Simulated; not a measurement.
# S2YRb, a composed functional: a self-consistent calculation at fixed positions

Program: an electronic-structure code (development build), plane waves with its own PAW datasets. The cell is a known structure type with other elements put in, at an estimated volume. It was generated, and needn't be a real material.

## Input

Lengths are in Å, energies in eV and positions fractional. Keys for the starting density, mixing and convergence are left out.

```yaml
crystal:
  lattice:
    - [4.250471, 0.0, 0.0]
    - [-2.125235, 3.681021, 0.0]
    - [-2.125235, 1.227007, 7.284598]
  atoms:
    - { symbol: S, position: [0.23718, 0.76282, 0.71154] }
    - { symbol: S, position: [0.76282, 0.23718, 0.28846] }
    - { symbol: "Y", position: [0.5, 0.5, 0.5] }
    - { symbol: Rb, position: [0.0, 0.0, 0.0] }
kpoints:
  mp_grid: { grid: [5, 5, 3], shift: [0.5, 0.5, 0.5] }
magnetization:
  spin_polarized: false
scf:
  occupations: { method: fermi_dirac }
  lower_state_search: "off"
hamiltonian:
  pseudopotentials: { kind: paw }
  xc:
    exchange: { pbe: { weight: 1.0, kappa: 0.892, mu: 0.1941 } }
    correlation: pbe
basis:
  ecutwfc: 420
```

## Result

- Free energy: -8890.0595 eV per cell, -2222.5149 eV per atom (its zero depends on the PAW datasets)
- Energy extrapolated to zero smearing: -8890.0595 eV per cell
- Valence electrons: 32
- k-points at the start of the run: 24
- Spin: not polarised

Electrons near each atom are the smooth valence density's integral over a sphere (radii in Å: S 1.32, Y 1.40, Rb 1.40). The spheres may overlap, only waves up to 11 Å⁻¹ are summed, and the values aren't ionic charges.

| Atom | Electrons |
|---|---|
| S 1 | 5.32 |
| S 2 | 5.32 |
| Y 3 | 8.66 |
| Rb 4 | 7.50 |

Long-wave Fourier components of the smooth valence density, as its integral over the cell times exp(-iG·r), in electrons:

| h k l | d, Å | Re | Im |
|---|---|---|---|
| 0 0 1 | 7.285 | -4.22 | 0.00 |
| 0 0 2 | 3.642 | 5.17 | 0.00 |
| 0 1 0 | 3.630 | -0.47 | 0.00 |
| 1 0 0 | 3.630 | -0.47 | 0.00 |
| 1 -1 -1 | 3.630 | -0.47 | 0.00 |
| 0 1 1 | 3.488 | 4.32 | 0.00 |
| 1 0 -1 | 3.488 | 4.32 | 0.00 |
| 1 -1 0 | 3.488 | 4.32 | 0.00 |
| 0 1 -1 | 3.053 | 14.8 | 0.00 |
| 1 0 1 | 3.053 | 14.8 | 0.00 |
| 1 -1 -2 | 3.053 | 14.8 | 0.00 |
| 0 1 2 | 2.816 | 0.87 | 0.00 |
| 1 0 -2 | 2.816 | 0.87 | 0.00 |
| 1 -1 1 | 2.816 | 0.86 | 0.00 |

This state isn't known to be the ground state.
